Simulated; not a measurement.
# GdSi3Ir, PBE +U: a self-consistent calculation at fixed positions

Program: an electronic-structure code (development build), plane waves with its own PAW datasets. The cell is a known structure type with other elements put in, at an estimated volume. It was generated, and needn't be a real material.

## Input

Lengths are in Å, energies in eV and positions fractional. Keys for the starting density, mixing and convergence are left out.

```yaml
crystal:
  lattice:
    - [0.0, 4.26816699, 0.0]
    - [4.26816699, 0.0, 0.0]
    - [2.13408299, 2.13408299, -4.90370219]
  atoms:
    - { symbol: Gd, position: [0.0, 0.0, 0.0] }
    - { symbol: Si, position: [0.7615, 0.2615, 0.477] }
    - { symbol: Si, position: [0.2615, 0.7615, 0.477] }
    - { symbol: Ir, position: [0.6553, 0.6553, 0.6894] }
    - { symbol: Si, position: [0.4112, 0.4112, 0.1776] }
kpoints:
  mp_grid: { grid: [5, 5, 4], shift: [0.5, 0.5, 0.5] }
magnetization:
  spin_polarized: true
scf:
  occupations: { method: fermi_dirac, width: 0.0667 }
hamiltonian:
  pseudopotentials: { kind: paw }
  xc: pbe
  hubbard:
    projectors: all-electron-ortho-atomic
    sites: [{ species: Gd, l: f, u_eff: 6.12 }]
basis:
  ecutwfc: 420
```

## Result

- Free energy: -23178.7284 eV per cell, -4635.7457 eV per atom (its zero depends on the PAW datasets)
- Energy extrapolated to zero smearing: -23178.7181 eV per cell
- Valence electrons: 47
- k-points at the start of the run: 30
- Spin: collinear
- Total spin moment of the cell: about 7.0 μB

Electrons near each atom are the smooth valence density's integral over a sphere (radii in Å: Gd 1.40, Si 1.40, Ir 1.40). The spheres may overlap, only waves up to 11 Å⁻¹ are summed, and the values aren't ionic charges. The spin moments are the program's own, from other spheres that don't overlap.

| Atom | Electrons | Spin moment, μB |
|---|---|---|
| Gd 1 | 15.64 | 7.07 |
| Si 2 | 3.64 | -0.02 |
| Si 3 | 3.64 | -0.02 |
| Ir 4 | 16.37 | -0.03 |
| Si 5 | 3.58 | -0.01 |

Eigenvalues of the Hubbard occupation matrices (spin up; spin down):

- Gd 1 4f: 1.00 1.00 1.00 1.00 1.00 1.00 1.00; 0.00 0.00 0.01 0.01 0.01 0.01 0.01

Long-wave Fourier components of the smooth valence density, as its integral over the cell times exp(-iG·r), in electrons:

| h k l | d, Å | Re | Im |
|---|---|---|---|
| 0 0 1 | 4.904 | 5.19 | 9.82 |
| 0 1 0 | 3.914 | 4.02 | 9.22 |
| 0 1 1 | 3.914 | 4.02 | -9.22 |
| 1 0 0 | 3.914 | 4.02 | 9.22 |
| 1 0 1 | 3.914 | 4.02 | -9.22 |
| 1 1 1 | 3.018 | 19.3 | 0.00 |
| 1 -1 0 | 3.018 | 19.3 | 0.00 |
| 0 1 2 | 2.595 | 17.3 | -1.12 |
| 0 1 -1 | 2.595 | 17.3 | 1.12 |
| 1 0 2 | 2.595 | 17.3 | -1.12 |
| 1 0 -1 | 2.595 | 17.3 | 1.12 |
| 1 1 0 | 2.570 | 7.21 | -7.36 |
| 1 1 2 | 2.570 | 7.21 | 7.36 |
| 1 -1 1 | 2.570 | 7.21 | 7.36 |

This state isn't known to be the ground state.
